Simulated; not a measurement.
# SnMnCo2, PBE with spin-orbit coupling: a self-consistent calculation at fixed positions

Program: an electronic-structure code (development build), plane waves with its own PAW datasets. The cell matches entry 1525316 of the Crystallography Open Database, at 0.980 times its volume per atom.

## Input

Lengths are in Å, energies in eV and positions fractional. Keys for the starting density, mixing and convergence are left out.

```yaml
crystal:
  lattice:
    - [0.0, 2.985164, 2.985164]
    - [2.985164, 0.0, 2.985164]
    - [2.985164, 2.985164, 0.0]
  atoms:
    - { symbol: Sn, position: [0.5, 0.5, 0.5] }
    - { symbol: Mn, position: [0.0, 0.0, 0.0] }
    - { symbol: Co, position: [0.25, 0.25, 0.25] }
    - { symbol: Co, position: [0.75, 0.75, 0.75] }
kpoints:
  mp_grid: { grid: [5, 5, 5], shift: [0.0, 0.0, 0.0] }
magnetization:
  noncollinear: true
  spin_orbit: true
scf:
  occupations: { method: fermi_dirac }
hamiltonian:
  pseudopotentials: { kind: paw_fr }
  xc: pbe
basis:
  ecutwfc: 420
```

## Result

- Free energy: -20176.9368 eV per cell, -5044.2342 eV per atom (its zero depends on the PAW datasets)
- Energy extrapolated to zero smearing: -20176.7277 eV per cell
- Valence electrons: 63
- k-points at the start of the run: 10
- Spin: spinor wavefunctions, with every site's spin moment under 0.01 μB

Electrons near each atom are the smooth valence density's integral over a sphere (radii in Å: Sn 1.40, Mn 1.40, Co 1.39). The spheres may overlap, only waves up to 11 Å⁻¹ are summed, and the values aren't ionic charges.

| Atom | Electrons |
|---|---|
| Sn 1 | 12.70 |
| Mn 2 | 14.67 |
| Co 3 | 16.92 |
| Co 4 | 16.92 |

Long-wave Fourier components of the smooth valence density, as its integral over the cell times exp(-iG·r), in electrons:

| h k l | d, Å | Re | Im |
|---|---|---|---|
| 1 1 1 | 3.447 | 2.16 | 0.00 |
| 0 0 1 | 3.447 | 2.16 | 0.00 |
| 0 1 0 | 3.447 | 2.16 | 0.00 |
| 1 0 0 | 3.447 | 2.16 | 0.00 |
| 0 1 1 | 2.985 | -6.71 | 0.00 |
| 1 0 1 | 2.985 | -6.71 | 0.00 |
| 1 1 0 | 2.985 | -6.71 | 0.00 |
| 1 1 2 | 2.111 | 33.5 | 0.00 |
| 1 -1 0 | 2.111 | 33.5 | 0.00 |
| 0 1 -1 | 2.111 | 33.5 | 0.00 |
| 1 0 -1 | 2.111 | 33.5 | 0.00 |
| 1 2 1 | 2.111 | 33.5 | 0.00 |
| 2 1 1 | 2.111 | 33.5 | 0.00 |
| 0 2 1 | 1.800 | 2.15 | 0.00 |

A later search on this cell and these settings reached a state 400 meV per atom lower, so the state above isn't the ground state.
